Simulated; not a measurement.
# SrC2LaCu2, a composed functional: a self-consistent calculation at fixed positions

Program: an electronic-structure code (development build), plane waves with its own PAW datasets. The cell is a stack of two films. It was generated, and needn't be a real material.

## Input

Lengths are in Å, energies in eV and positions fractional. Keys for the starting density, mixing and convergence are left out.

```yaml
crystal:
  lattice:
    - [4.03845, 0.054712, -0.019138]
    - [-0.058339, -4.037534, 0.022719]
    - [-0.037345, -0.041577, 7.86243]
  atoms:
    - { symbol: Sr, position: [0.873799, 0.491729, 0.218855] }
    - { symbol: C, position: [0.359333, 0.970279, 0.298748] }
    - { symbol: C, position: [0.391633, 0.99601, 0.14799] }
    - { symbol: La, position: [0.87693, 0.024361, 0.883342] }
    - { symbol: Cu, position: [0.36642, 0.025149, 0.557631] }
    - { symbol: Cu, position: [0.370601, 0.488372, 0.729654] }
kpoints:
  mp_grid: { grid: [5, 5, 3], shift: [0.5, 0.5, 0.5] }
magnetization:
  spin_polarized: false
scf:
  occupations: { method: fermi_dirac }
  lower_state_search: "off"
hamiltonian:
  pseudopotentials: { kind: paw }
  xc:
    exchange: { pbe: { weight: 1.0, kappa: 0.972, mu: 0.1812 } }
    correlation: { pbe: { weight: 1.0, beta: 0.0851 } }
basis:
  ecutwfc: 420
```

## Result

- Free energy: -23432.5256 eV per cell, -3905.4209 eV per atom (its zero depends on the PAW datasets)
- Energy extrapolated to zero smearing: -23432.4738 eV per cell
- Valence electrons: 67
- k-points at the start of the run: 38
- Spin: not polarised

Electrons near each atom are the smooth valence density's integral over a sphere (radii in Å: Sr 1.40, C 1.06, La 1.40, Cu 1.40). The spheres may overlap, only waves up to 11 Å⁻¹ are summed, and the values aren't ionic charges.

| Atom | Electrons |
|---|---|
| Sr 1 | 8.07 |
| C 2 | 4.40 |
| C 3 | 4.39 |
| La 4 | 8.22 |
| Cu 5 | 18.48 |
| Cu 6 | 18.41 |

Long-wave Fourier components of the smooth valence density, as its integral over the cell times exp(-iG·r), in electrons:

| h k l | d, Å | Re | Im |
|---|---|---|---|
| 0 0 1 | 7.862 | -9.67 | 15.8 |
| 1 0 0 | 4.037 | -17.8 | -19.6 |
| 0 1 0 | 4.036 | 5.54 | -4.35 |
| 0 0 2 | 3.931 | -11.7 | -12.4 |
| 0 1 1 | 3.606 | -6.05 | -4.29 |
| 1 0 -1 | 3.605 | 0.45 | 27.7 |
| 1 0 1 | 3.578 | 27.2 | 3.06 |
| 0 1 -1 | 3.575 | -11.7 | 7.70 |
| 1 -1 0 | 2.895 | -1.83 | -5.28 |
| 0 1 2 | 2.831 | 24.5 | -2.33 |
| 1 0 -2 | 2.829 | 12.7 | -9.67 |
| 1 1 0 | 2.815 | -4.77 | -2.46 |
| 1 0 2 | 2.803 | -9.69 | 12.2 |
| 0 1 -2 | 2.801 | 27.3 | 0.70 |

This state isn't known to be the ground state.
